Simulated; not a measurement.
# Ni2Ti2Sb2, PBEsol with spin-orbit coupling: a self-consistent calculation at fixed positions

Program: an electronic-structure code (development build), plane waves with its own PAW datasets. The cell is strained, with displaced atoms. It was generated, and needn't be a real material.

## Input

Lengths are in Å, energies in eV and positions fractional. Keys for the starting density, mixing and convergence are left out.

```yaml
crystal:
  lattice:
    - [-2.815955, 0.143632, 2.894622]
    - [2.907175, -0.083487, 2.985842]
    - [-0.227119, 5.765038, 0.060145]
  atoms:
    - { symbol: Ni, position: [0.984344, 0.997452, 0.95891] }
    - { symbol: Ni, position: [0.461159, 0.519299, 0.45895] }
    - { symbol: Ti, position: [0.941086, 0.452152, 0.249311] }
    - { symbol: Ti, position: [0.579273, 0.990837, 0.721854] }
    - { symbol: Sb, position: [0.977369, 0.582836, 0.779095] }
    - { symbol: Sb, position: [0.545225, 0.008022, 0.234699] }
kpoints:
  mp_grid: { grid: [5, 4, 3], shift: [0.0, 0.0, 0.5] }
magnetization:
  noncollinear: true
  spin_orbit: true
scf:
  occupations: { method: fermi_dirac, width: 0.0413 }
hamiltonian:
  pseudopotentials: { kind: paw_fr }
  xc: pbesol
basis:
  ecutwfc: 420
```

## Result

- Free energy: -29377.8335 eV per cell, -4896.3056 eV per atom (its zero depends on the PAW datasets)
- Energy extrapolated to zero smearing: -29377.8200 eV per cell
- Valence electrons: 90
- k-points at the start of the run: 31
- Spin: spinor wavefunctions, with every site's spin moment under 0.01 μB

Electrons near each atom are the smooth valence density's integral over a sphere (radii in Å: Ni 1.38, Ti 1.40, Sb 1.40). The spheres may overlap, only waves up to 11 Å⁻¹ are summed, and the values aren't ionic charges.

| Atom | Electrons |
|---|---|
| Ni 1 | 18.93 |
| Ni 2 | 18.24 |
| Ti 3 | 11.28 |
| Ti 4 | 11.30 |
| Sb 5 | 13.96 |
| Sb 6 | 13.61 |

Long-wave Fourier components of the smooth valence density, as its integral over the cell times exp(-iG·r), in electrons:

| h k l | d, Å | Re | Im |
|---|---|---|---|
| 0 0 1 | 5.750 | 1.75 | -0.30 |
| 0 1 0 | 4.163 | 1.97 | 4.95 |
| 1 0 0 | 4.029 | 1.22 | 9.92 |
| 0 1 -1 | 3.442 | 33.8 | -5.55 |
| 1 0 1 | 3.417 | 28.9 | 16.4 |
| 0 1 1 | 3.307 | 17.8 | 4.08 |
| 1 0 -1 | 3.194 | 29.5 | -6.87 |
| 1 1 0 | 2.939 | -1.61 | 7.90 |
| 0 0 2 | 2.875 | -6.87 | 12.2 |
| 1 -1 0 | 2.854 | -2.13 | 5.83 |
| 1 -1 1 | 2.641 | 3.48 | -1.77 |
| 1 1 1 | 2.641 | -8.12 | -0.31 |
| 1 1 -1 | 2.593 | 6.03 | 0.83 |
| 1 -1 -1 | 2.479 | -3.56 | -7.19 |

This state isn't known to be the ground state.
